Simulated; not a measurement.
# Si2PrMn2, PBE: a self-consistent calculation at fixed positions

Program: an electronic-structure code (development build), plane waves with its own PAW datasets. The cell is a known structure type with other elements put in, then strained and with its atoms displaced. It was generated, and needn't be a real material.

## Input

Lengths are in Å, energies in eV and positions fractional. Keys for the starting density, mixing and convergence are left out.

```yaml
crystal:
  lattice:
    - [-0.003001, 4.103317, -0.048582]
    - [4.076103, -0.003001, -0.008233]
    - [2.047306, 2.11362, -5.308484]
  atoms:
    - { symbol: Si, position: [0.328847, 0.352394, 0.255773] }
    - { symbol: Si, position: [0.636478, 0.663653, 0.749901] }
    - { symbol: Pr, position: [0.010651, 0.007784, 0.995567] }
    - { symbol: Mn, position: [0.761397, 0.259376, 0.491006] }
    - { symbol: Mn, position: [0.260154, 0.762326, 0.509714] }
kpoints:
  mp_grid: { grid: [5, 5, 4], shift: [0.5, 0.5, 0.0] }
magnetization:
  spin_polarized: false
scf:
  occupations: { method: fermi_dirac }
  lower_state_search: "off"
hamiltonian:
  pseudopotentials: { kind: paw }
  xc: pbe
basis:
  ecutwfc: 420
```

## Result

- Free energy: -16005.1017 eV per cell, -3201.0203 eV per atom (its zero depends on the PAW datasets)
- Energy extrapolated to zero smearing: -16004.8118 eV per cell
- Valence electrons: 51
- k-points at the start of the run: 51
- Spin: not polarised

Electrons near each atom are the smooth valence density's integral over a sphere (radii in Å: Si 1.40, Pr 1.40, Mn 1.40). The spheres may overlap, only waves up to 11 Å⁻¹ are summed, and the values aren't ionic charges.

| Atom | Electrons |
|---|---|
| Si 1 | 3.65 |
| Si 2 | 3.58 |
| Pr 3 | 10.38 |
| Mn 4 | 14.69 |
| Mn 5 | 14.63 |

Long-wave Fourier components of the smooth valence density, as its integral over the cell times exp(-iG·r), in electrons:

| h k l | d, Å | Re | Im |
|---|---|---|---|
| 0 0 1 | 5.279 | -16.9 | 0.33 |
| 1 0 1 | 3.855 | 5.78 | -0.69 |
| 0 1 1 | 3.808 | 2.79 | 0.17 |
| 0 1 0 | 3.797 | 5.62 | -0.28 |
| 1 0 0 | 3.793 | 5.47 | -0.74 |
| 1 -1 0 | 2.894 | -13.2 | 0.23 |
| 1 1 1 | 2.889 | -13.1 | 2.44 |
| 1 0 2 | 2.703 | 3.45 | 0.20 |
| 0 1 2 | 2.669 | 7.94 | -0.23 |
| 0 1 -1 | 2.658 | 6.73 | -0.44 |
| 1 0 -1 | 2.640 | 4.45 | -0.17 |
| 0 0 2 | 2.639 | 21.9 | 0.23 |
| 1 1 2 | 2.556 | 22.9 | -2.85 |
| 1 -1 1 | 2.553 | 22.7 | -0.02 |

This state isn't known to be the ground state.
